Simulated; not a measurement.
# SHf, a composed functional: a self-consistent calculation at fixed positions

Program: an electronic-structure code (development build), plane waves with its own PAW datasets. The cell is a known structure type with other elements put in, at an estimated volume, with no exact symmetry. It was generated, and needn't be a real material.

## Input

Lengths are in Å, energies in eV and positions fractional. Keys for the starting density, mixing and convergence are left out.

```yaml
crystal:
  lattice:
    - [-0.00714958, 2.6751641, 2.6762031]
    - [2.67774003, 0.00194249, 2.66711002]
    - [2.69579769, 2.68412968, -0.01611617]
  atoms:
    - { symbol: S, position: [0.999627, 0.022348, 0.003508] }
    - { symbol: Hf, position: [0.495389, 0.517554, 0.452054] }
kpoints:
  mp_grid: { grid: [4, 4, 4], shift: [0, 0, 0] }
magnetization:
  spin_polarized: false
scf:
  occupations: { method: gaussian, width: 0.0146 }
hamiltonian:
  pseudopotentials: { kind: paw }
  xc: { preset: r2scan0, exx: 0.292 }
basis:
  ecutwfc: 500
```

## Result

The hybrid ran on the mesh above. Its free energy and density were then corrected to a 6×6×6 mesh, by adding the change that an r2SCAN run showed between the two meshes.

- Free energy: -16635.5070 eV per cell, -8317.7535 eV per atom (its zero depends on the PAW datasets)
- Valence electrons: 32
- k-points at the start of the run: 36
- Spin: not polarised

Electrons near each atom are the smooth valence density's integral over a sphere (radii in Å: S 1.32, Hf 1.40). The spheres may overlap, only waves up to 11 Å⁻¹ are summed, and the values aren't ionic charges.

| Atom | Electrons |
|---|---|
| S 1 | 5.62 |
| Hf 2 | 23.88 |

Long-wave Fourier components of the smooth valence density, as its integral over the cell times exp(-iG·r), in electrons:

| h k l | d, Å | Re | Im |
|---|---|---|---|
| 0 0 1 | 3.115 | -14.2 | -5.39 |
| 1 0 0 | 3.101 | -14.9 | -0.51 |
| 1 1 1 | 3.090 | -14.5 | -4.36 |
| 0 1 0 | 3.087 | -14.8 | 1.55 |
| 0 1 1 | 2.690 | 17.8 | 2.72 |
| 1 1 0 | 2.680 | 18.0 | -1.58 |
| 1 0 1 | 2.679 | 17.2 | 5.15 |
| 1 0 -1 | 1.907 | 11.7 | -3.06 |
| 1 1 2 | 1.902 | 10.5 | 5.54 |
| 0 1 -1 | 1.897 | 11.0 | -4.61 |
| 1 -1 0 | 1.894 | 11.8 | 1.66 |
| 2 1 1 | 1.892 | 11.6 | 2.68 |
| 1 2 1 | 1.890 | 11.8 | 1.05 |
| 0 1 2 | 1.627 | -7.95 | -4.30 |

This state isn't known to be the ground state.
